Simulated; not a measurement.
# Co3Ta, r2SCAN: a self-consistent calculation at fixed positions

Program: an electronic-structure code (development build), plane waves with its own PAW datasets. The cell is strained, with displaced atoms. It was generated, and needn't be a real material.

## Input

Lengths are in Å, energies in eV and positions fractional. Keys for the starting density, mixing and convergence are left out.

```yaml
crystal:
  lattice:
    - [3.678475, 0.040261, -0.019376]
    - [0.040261, 3.845756, -0.045688]
    - [-0.019376, -0.045688, 3.761659]
  atoms:
    - { symbol: Co, position: [0.963876, 0.464211, 0.552509] }
    - { symbol: Co, position: [0.493123, 0.993636, 0.530006] }
    - { symbol: Co, position: [0.531443, 0.449625, 0.961184] }
    - { symbol: Ta, position: [0.951859, 0.969386, 0.01102] }
kpoints:
  mp_grid: { grid: [5, 5, 5], shift: [0.0, 0.0, 0.5] }
magnetization:
  spin_polarized: false
scf:
  occupations: { method: fermi_dirac, width: 0.0283 }
  lower_state_search: "off"
hamiltonian:
  pseudopotentials: { kind: paw }
  xc: r2scan
basis:
  ecutwfc: 500
```

## Result

- Free energy: -25337.8491 eV per cell, -6334.4623 eV per atom (its zero depends on the PAW datasets)
- Energy extrapolated to zero smearing: -25337.8422 eV per cell
- Valence electrons: 64
- k-points at the start of the run: 63
- Spin: not polarised

Electrons near each atom are the smooth valence density's integral over a sphere (radii in Å: Co 1.39, Ta 1.40). The spheres may overlap, only waves up to 11 Å⁻¹ are summed, and the values aren't ionic charges.

| Atom | Electrons |
|---|---|
| Co 1 | 16.98 |
| Co 2 | 16.96 |
| Co 3 | 17.09 |
| Ta 4 | 11.29 |

Long-wave Fourier components of the smooth valence density, as its integral over the cell times exp(-iG·r), in electrons:

| h k l | d, Å | Re | Im |
|---|---|---|---|
| 0 1 0 | 3.844 | -4.82 | -5.37 |
| 0 0 1 | 3.761 | -5.18 | 9.97 |
| 1 0 0 | 3.678 | -6.24 | 7.69 |
| 0 1 -1 | 2.721 | -7.85 | 4.18 |
| 1 1 0 | 2.686 | -5.75 | -2.06 |
| 0 1 1 | 2.657 | -4.39 | -5.08 |
| 1 0 -1 | 2.643 | -3.99 | 3.53 |
| 1 -1 0 | 2.630 | -7.79 | -5.21 |
| 1 0 1 | 2.616 | -6.43 | 0.31 |
| 1 1 -1 | 2.211 | 31.1 | 11.0 |
| 1 -1 1 | 2.164 | 33.4 | -7.74 |
| 1 1 1 | 2.161 | 33.3 | 5.38 |
| 1 -1 -1 | 2.146 | 30.6 | -1.03 |
| 0 2 0 | 1.922 | 27.8 | 11.4 |

This state isn't known to be the ground state.
